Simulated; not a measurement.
# B2N3Ce3Ni2, LDA with on-site exact exchange: a self-consistent calculation at fixed positions

Program: an electronic-structure code (development build), plane waves with its own PAW datasets. The cell is strained, with displaced atoms. It was generated, and needn't be a real material.

## Input

Lengths are in Å, energies in eV and positions fractional. Keys for the starting density, mixing and convergence are left out.

```yaml
crystal:
  lattice:
    - [0.002883, 3.501904, 0.011086]
    - [3.515341, 0.002883, 0.003528]
    - [1.749122, 1.721003, -9.928823]
  atoms:
    - { symbol: B, position: [0.173596, 0.25261, 0.567479] }
    - { symbol: B, position: [0.752926, 0.822449, 0.377945] }
    - { symbol: "N", position: [0.105838, 0.058001, 0.78181] }
    - { symbol: "N", position: [0.888649, 0.854387, 0.221988] }
    - { symbol: Ce, position: [0.403587, 0.295005, 0.276275], spin: 1.0 }
    - { symbol: Ce, position: [0.63611, 0.619333, 0.741983], spin: -1.0 }
    - { symbol: "N", position: [0.484592, 0.477784, 0.997373] }
    - { symbol: Ce, position: [0.056216, 0.949632, 0.994475], spin: 1.0 }
    - { symbol: Ni, position: [0.239517, 0.765829, 0.513034], spin: -2.0 }
    - { symbol: Ni, position: [0.749676, 0.179486, 0.517489], spin: 2.0 }
kpoints:
  mp_grid: { grid: [5, 5, 2], shift: [0.5, 0.5, 0.5] }
magnetization:
  spin_polarized: true
scf:
  occupations: { method: fermi_dirac }
hamiltonian:
  pseudopotentials: { kind: paw }
  xc: lda
  hubbard:
    projectors: all-electron-ortho-atomic
    sites:
      - { species: Ce, l: f, exx: { coeff: 0.3 } }
      - { species: Ni, l: d, exx: { coeff: 0.31 } }
basis:
  ecutwfc: 420
```

## Result

- Free energy: -32139.4634 eV per cell, -3213.9463 eV per atom (its zero depends on the PAW datasets)
- Energy extrapolated to zero smearing: -32139.3964 eV per cell
- Valence electrons: 93
- k-points at the start of the run: 25
- Spin: collinear
- Total spin moment of the cell: about -2.6 μB

Electrons near each atom are the smooth valence density's integral over a sphere (radii in Å: B 1.15, N 1.02, Ce 1.40, Ni 1.38). The spheres may overlap, only waves up to 11 Å⁻¹ are summed, and the values aren't ionic charges. The spin moments are the program's own, from other spheres that don't overlap.

| Atom | Electrons | Spin moment, μB |
|---|---|---|
| B 1 | 3.79 | 0.02 |
| B 2 | 3.34 | -0.01 |
| N 3 | 4.90 | -0.01 |
| N 4 | 5.02 | 0.00 |
| Ce 5 | 9.64 | -0.73 |
| Ce 6 | 9.52 | -0.69 |
| N 7 | 4.83 | 0.00 |
| Ce 8 | 9.66 | -0.03 |
| Ni 9 | 18.78 | -0.57 |
| Ni 10 | 18.85 | -0.40 |

Long-wave Fourier components of the smooth valence density, as its integral over the cell times exp(-iG·r), in electrons:

| h k l | d, Å | Re | Im |
|---|---|---|---|
| 0 0 1 | 9.936 | -24.2 | 3.15 |
| 0 0 2 | 4.968 | 21.7 | -2.82 |
| 0 1 0 | 3.463 | 10.1 | 2.38 |
| 0 1 1 | 3.460 | -8.11 | 0.34 |
| 1 0 0 | 3.452 | 0.64 | -0.98 |
| 1 0 1 | 3.445 | 0.49 | -0.39 |
| 0 0 3 | 3.312 | -18.3 | 8.71 |
| 0 1 -1 | 3.108 | -2.99 | 1.68 |
| 1 0 -1 | 3.104 | 2.14 | -2.99 |
| 0 1 2 | 3.103 | 8.32 | 0.96 |
| 1 0 2 | 3.088 | 5.52 | -5.32 |
| 0 1 -2 | 2.636 | 5.59 | 1.02 |
| 1 0 -2 | 2.636 | 0.66 | -2.06 |
| 0 1 3 | 2.631 | -4.52 | 1.17 |

This state isn't known to be the ground state. An open f shell has many self-consistent states, and a run often ends in a higher one.
